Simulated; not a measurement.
# Tb2O4, PBE +U: a self-consistent calculation at fixed positions

Program: an electronic-structure code (development build), plane waves with its own PAW datasets. The cell is a known structure type with other elements put in, at an estimated volume. It was generated, and needn't be a real material.

## Input

Lengths are in Å, energies in eV and positions fractional. Keys for the starting density, mixing and convergence are left out.

```yaml
crystal:
  lattice:
    - [2.62770272, 2.62770272, 0.0]
    - [-2.62770272, 2.62770272, 0.0]
    - [0.0, 0.0, 5.25540543]
  symmetry: { detect: false, time_reversal: true }
  atoms:
    - { symbol: Tb, position: [0.0, 0.0, 0.0], spin: 7.0 }
    - { symbol: Tb, position: [0.5, 0.5, 0.5], spin: -7.0 }
    - { symbol: O, position: [0.5, 0.0, 0.25] }
    - { symbol: O, position: [0.0, 0.5, 0.75] }
    - { symbol: O, position: [0.5, 0.0, 0.75] }
    - { symbol: O, position: [0.0, 0.5, 0.25] }
kpoints:
  mp_grid: { grid: [5, 5, 4], shift: [0.0, 0.0, 0.5] }
magnetization:
  spin_polarized: true
scf:
  occupations: { method: gaussian, width: 0.0555 }
hamiltonian:
  pseudopotentials: { kind: paw }
  xc: pbe
  hubbard:
    projectors: all-electron-ortho-atomic
    sites: [{ species: Tb, l: f, u_eff: 7.41 }]
basis:
  ecutwfc: 420
```

## Result

- Free energy: -22161.6353 eV per cell, -3693.6059 eV per atom (its zero depends on the PAW datasets)
- Energy extrapolated to zero smearing: -22161.6331 eV per cell
- Valence electrons: 62
- k-points at the start of the run: 50
- Spin: collinear
- Total spin moment of the cell: about 0.4 μB

Electrons near each atom are the smooth valence density's integral over a sphere (radii in Å: Tb 1.40, O 0.95). The spheres may overlap, only waves up to 11 Å⁻¹ are summed, and the values aren't ionic charges. The spin moments are the program's own, from other spheres that don't overlap.

| Atom | Electrons | Spin moment, μB |
|---|---|---|
| Tb 1 | 16.95 | 6.16 |
| Tb 2 | 16.95 | -6.16 |
| O 3 | 5.69 | 0.11 |
| O 4 | 5.69 | 0.11 |
| O 5 | 5.69 | 0.11 |
| O 6 | 5.69 | 0.11 |

Long-wave Fourier components of the smooth valence density, as its integral over the cell times exp(-iG·r), in electrons:

| h k l | d, Å | Re | Im |
|---|---|---|---|
| 0 1 1 | 3.034 | 23.2 | 0.00 |
| 0 1 -1 | 3.034 | 23.2 | 0.00 |
| 1 0 1 | 3.034 | 23.2 | 0.00 |
| 1 0 -1 | 3.034 | 23.2 | 0.00 |
| 1 1 0 | 2.628 | 3.98 | 0.00 |
| 1 -1 0 | 2.628 | 3.98 | 0.00 |
| 0 0 2 | 2.628 | 4.01 | 0.00 |
| 0 2 0 | 1.858 | 24.4 | 0.00 |
| 2 0 0 | 1.858 | 24.4 | 0.00 |
| 1 1 2 | 1.858 | 24.4 | 0.00 |
| 1 1 -2 | 1.858 | 24.4 | 0.00 |
| 1 -1 2 | 1.858 | 24.4 | 0.00 |
| 1 -1 -2 | 1.858 | 24.4 | 0.00 |
| 1 2 1 | 1.585 | 10.2 | 0.00 |

This state isn't known to be the ground state. An open f shell has many self-consistent states, and a run often ends in a higher one.
